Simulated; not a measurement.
# Li4Ga4S8, PBE: a self-consistent calculation at fixed positions

Program: an electronic-structure code (development build), plane waves with its own PAW datasets. The cell is a known structure type with other elements put in, then strained and with its atoms displaced. It was generated, and needn't be a real material.

## Input

Lengths are in Å, energies in eV and positions fractional. Keys for the starting density, mixing and convergence are left out.

```yaml
crystal:
  lattice:
    - [6.200396, 0.032215, 0.066915]
    - [0.03427, 6.723381, -0.026906]
    - [0.083204, -0.03145, 7.785403]
  atoms:
    - { symbol: Li, position: [0.580062, 0.097588, 0.395212] }
    - { symbol: Li, position: [0.566658, 0.561458, 0.108748] }
    - { symbol: Li, position: [0.089017, 0.928362, 0.621264] }
    - { symbol: Li, position: [0.072937, 0.424974, 0.899165] }
    - { symbol: Ga, position: [0.08294, 0.399554, 0.388246] }
    - { symbol: Ga, position: [0.047505, 0.947226, 0.133507] }
    - { symbol: Ga, position: [0.584867, 0.572217, 0.635883] }
    - { symbol: Ga, position: [0.551209, 0.121324, 0.879594] }
    - { symbol: S, position: [0.166389, 0.604413, 0.11957] }
    - { symbol: S, position: [0.166017, 0.069632, 0.34161] }
    - { symbol: S, position: [0.695627, 0.401528, 0.859876] }
    - { symbol: S, position: [0.698467, 0.896481, 0.614925] }
    - { symbol: S, position: [0.693223, 0.416773, 0.370325] }
    - { symbol: S, position: [0.672549, 0.877893, 0.11599] }
    - { symbol: S, position: [0.192739, 0.574494, 0.599668] }
    - { symbol: S, position: [0.181951, 0.063561, 0.879382] }
kpoints:
  mp_grid: { grid: [3, 3, 3], shift: [0.5, 0.5, 0.0] }
magnetization:
  spin_polarized: false
scf:
  occupations: { method: fermi_dirac }
  lower_state_search: "off"
hamiltonian:
  pseudopotentials: { kind: paw }
  xc: pbe
basis:
  ecutwfc: 420
```

## Result

- Free energy: -23180.9977 eV per cell, -1448.8124 eV per atom (its zero depends on the PAW datasets)
- Energy extrapolated to zero smearing: -23180.9977 eV per cell
- Valence electrons: 112
- k-points at the start of the run: 14
- Spin: not polarised

Electrons near each atom are the smooth valence density's integral over a sphere (radii in Å: Li 1.40, Ga 1.40, S 1.32). The spheres may overlap, only waves up to 11 Å⁻¹ are summed, and the values aren't ionic charges.

| Atom | Electrons |
|---|---|
| Li 1 | 2.91 |
| Li 2 | 3.07 |
| Li 3 | 2.94 |
| Li 4 | 3.00 |
| Ga 5 | 12.19 |
| Ga 6 | 12.57 |
| Ga 7 | 12.17 |
| Ga 8 | 12.11 |
| S 9 | 5.35 |
| S 10 | 5.65 |
| S 11 | 5.57 |
| S 12 | 5.31 |
| S 13 | 5.36 |
| S 14 | 5.28 |
| S 15 | 5.43 |
| S 16 | 5.41 |

Long-wave Fourier components of the smooth valence density, as the integral over the cell of the density times exp(-iG·r), in electrons:

| h k l | d, Å | Re | Im |
|---|---|---|---|
| 0 0 1 | 7.784 | 0.16 | -0.52 |
| 0 1 0 | 6.723 | -0.81 | -4.03 |
| 1 0 0 | 6.199 | 1.57 | 0.87 |
| 0 1 -1 | 5.109 | 20.5 | 2.95 |
| 0 1 1 | 5.067 | 21.9 | -4.63 |
| 1 0 1 | 4.901 | -11.9 | -23.7 |
| 1 0 -1 | 4.799 | 9.41 | 23.5 |
| 1 1 0 | 4.581 | 2.16 | -1.55 |
| 1 -1 0 | 4.534 | 5.32 | -3.16 |
| 1 1 1 | 3.966 | 4.65 | 9.27 |
| 1 -1 1 | 3.954 | 1.22 | -14.6 |
| 1 1 -1 | 3.930 | 6.21 | 9.18 |
| 0 0 2 | 3.892 | 1.59 | -0.23 |
| 1 -1 -1 | 3.882 | -8.18 | -10.0 |

This state isn't known to be the ground state.
